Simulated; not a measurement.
# Dy2S2Te, r2SCAN: a self-consistent calculation at fixed positions

Program: an electronic-structure code (development build), plane waves with its own PAW datasets. The cell is a known structure type with other elements put in, then strained and with its atoms displaced. It was generated, and needn't be a real material.

## Input

Lengths are in Å, energies in eV and positions fractional. Keys for the starting density, mixing and convergence are left out.

```yaml
crystal:
  lattice:
    - [4.450576, -0.026506, 0.106707]
    - [-2.248243, 3.919578, -0.064219]
    - [0.178101, -0.020941, 7.272773]
  atoms:
    - { symbol: Dy, position: [0.362982, 0.661383, 0.298327], spin: 5.0 }
    - { symbol: Dy, position: [0.586816, 0.239698, 0.71804], spin: 5.0 }
    - { symbol: S, position: [0.26802, 0.59471, 0.615782] }
    - { symbol: S, position: [0.681032, 0.370384, 0.349789] }
    - { symbol: Te, position: [0.06638, 0.062836, 0.066721] }
kpoints:
  mp_grid: { grid: [5, 5, 3], shift: [0.5, 0.5, 0.5] }
magnetization:
  spin_polarized: true
scf:
  occupations: { method: fermi_dirac, width: 0.0262 }
hamiltonian:
  pseudopotentials: { kind: paw }
  xc: r2scan
basis:
  ecutwfc: 500
```

## Result

- Free energy: -30051.1839 eV per cell, -6010.2368 eV per atom (its zero depends on the PAW datasets)
- Energy extrapolated to zero smearing: -30051.1830 eV per cell
- Valence electrons: 68
- k-points at the start of the run: 38
- Spin: collinear
- Total spin moment of the cell: about 10.0 μB

Electrons near each atom are the smooth valence density's integral over a sphere (radii in Å: Dy 1.40, S 1.32, Te 1.40). The spheres may overlap, only waves up to 11 Å⁻¹ are summed, and the values aren't ionic charges. The spin moments are the program's own, from other spheres that don't overlap.

| Atom | Electrons | Spin moment, μB |
|---|---|---|
| Dy 1 | 18.09 | 4.89 |
| Dy 2 | 17.72 | 4.79 |
| S 3 | 5.67 | 0.00 |
| S 4 | 5.61 | 0.05 |
| Te 5 | 14.26 | 0.05 |

Long-wave Fourier components of the smooth valence density, as its integral over the cell times exp(-iG·r), in electrons:

| h k l | d, Å | Re | Im |
|---|---|---|---|
| 0 0 1 | 7.266 | -2.78 | -6.28 |
| 0 1 0 | 3.906 | -2.06 | -7.18 |
| 1 -1 0 | 3.884 | -4.51 | 1.61 |
| 1 0 0 | 3.845 | -13.6 | -8.54 |
| 0 0 2 | 3.633 | -17.8 | -5.73 |
| 1 -1 1 | 3.491 | 33.6 | -10.4 |
| 1 0 1 | 3.455 | 1.07 | -7.58 |
| 0 1 -1 | 3.448 | -5.27 | -8.31 |
| 0 1 1 | 3.433 | 33.9 | -0.55 |
| 1 -1 -1 | 3.363 | -4.64 | 5.80 |
| 1 0 -1 | 3.345 | 28.5 | 4.35 |
| 1 -1 2 | 2.715 | 8.53 | -5.06 |
| 1 0 2 | 2.694 | 21.5 | -8.33 |
| 0 1 -2 | 2.667 | 19.5 | 10.2 |

This state isn't known to be the ground state. An open f shell has many self-consistent states, and a run often ends in a higher one.
